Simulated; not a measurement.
# O6Tb2H6, a composed functional: a self-consistent calculation at fixed positions

Program: an electronic-structure code (development build), plane waves with its own PAW datasets. The cell is a slab in vacuum. It was generated, and needn't be a real material.

## Input

Lengths are in Å, energies in eV and positions fractional. Keys for the starting density, mixing and convergence are left out.

```yaml
crystal:
  lattice:
    - [6.226395, 0.0, 0.0]
    - [-3.100099, -5.240608, 0.0]
    - [0.0, 0.0, 11.13686]
  atoms:
    - { symbol: O, position: [0.911388, 0.3044, 0.07345] }
    - { symbol: O, position: [0.309436, 0.382195, 0.233776] }
    - { symbol: O, position: [0.395481, 0.094261, 0.080172] }
    - { symbol: O, position: [0.07998, 0.683473, 0.23642] }
    - { symbol: O, position: [0.677728, 0.603233, 0.077057] }
    - { symbol: O, position: [0.610096, 0.916212, 0.231712] }
    - { symbol: Tb, position: [0.327742, 0.668172, 0.075963] }
    - { symbol: Tb, position: [0.675995, 0.332327, 0.236421] }
    - { symbol: H, position: [0.864577, 0.134414, 0.079131] }
    - { symbol: H, position: [0.147724, 0.280945, 0.232437] }
    - { symbol: H, position: [0.276733, 0.136036, 0.075395] }
    - { symbol: H, position: [0.141546, 0.855593, 0.229486] }
    - { symbol: H, position: [0.860708, 0.71835, 0.079536] }
    - { symbol: H, position: [0.735945, 0.873366, 0.229335] }
kpoints:
  mp_grid: { grid: [4, 4, 1], shift: [0.5, 0.0, 0.0] }
magnetization:
  spin_polarized: false
scf:
  occupations: { method: fermi_dirac, width: 0.1259 }
  lower_state_search: standard
hamiltonian:
  pseudopotentials: { kind: paw }
  xc: { exchange: r2scan, correlation: pbe }
basis:
  ecutwfc: 500
```

## Result

- Free energy: -23415.2469 eV per cell, -1672.5176 eV per atom (its zero depends on the PAW datasets)
- Energy extrapolated to zero smearing: -23415.2441 eV per cell
- Valence electrons: 80
- k-points at the start of the run: 8
- Spin: not polarised

Electrons near each atom are the smooth valence density's integral over a sphere (radii in Å: O 0.95, Tb 1.40, H 0.66). The spheres may overlap, only waves up to 11 Å⁻¹ are summed, and the values aren't ionic charges.

| Atom | Electrons |
|---|---|
| O 1 | 5.91 |
| O 2 | 5.95 |
| O 3 | 5.94 |
| O 4 | 5.92 |
| O 5 | 5.83 |
| O 6 | 5.89 |
| Tb 7 | 16.62 |
| Tb 8 | 16.65 |
| H 9 | 1.19 |
| H 10 | 1.35 |
| H 11 | 1.27 |
| H 12 | 1.21 |
| H 13 | 1.02 |
| H 14 | 1.13 |

Long-wave Fourier components of the smooth valence density, as its integral over the cell times exp(-iG·r), in electrons:

| h k l | d, Å | Re | Im |
|---|---|---|---|
| 0 0 1 | 11.137 | 38.0 | -56.5 |
| 0 0 2 | 5.568 | -14.5 | -35.7 |
| 1 0 0 | 5.359 | -16.3 | 0.36 |
| 1 -1 0 | 5.347 | -17.8 | 0.15 |
| 0 1 0 | 5.241 | -16.9 | -0.89 |
| 1 0 1 | 4.829 | -3.65 | 5.15 |
| 1 0 -1 | 4.829 | -12.6 | -17.6 |
| 1 -1 1 | 4.820 | -12.3 | 19.0 |
| 1 -1 -1 | 4.820 | -4.15 | -6.36 |
| 0 1 1 | 4.742 | -12.6 | 17.6 |
| 0 1 -1 | 4.742 | -3.26 | -6.09 |
| 1 0 2 | 3.861 | -2.24 | -3.64 |
| 1 0 -2 | 3.861 | 7.18 | -19.4 |
| 1 -1 2 | 3.857 | 8.12 | 18.6 |

This state isn't known to be the ground state.
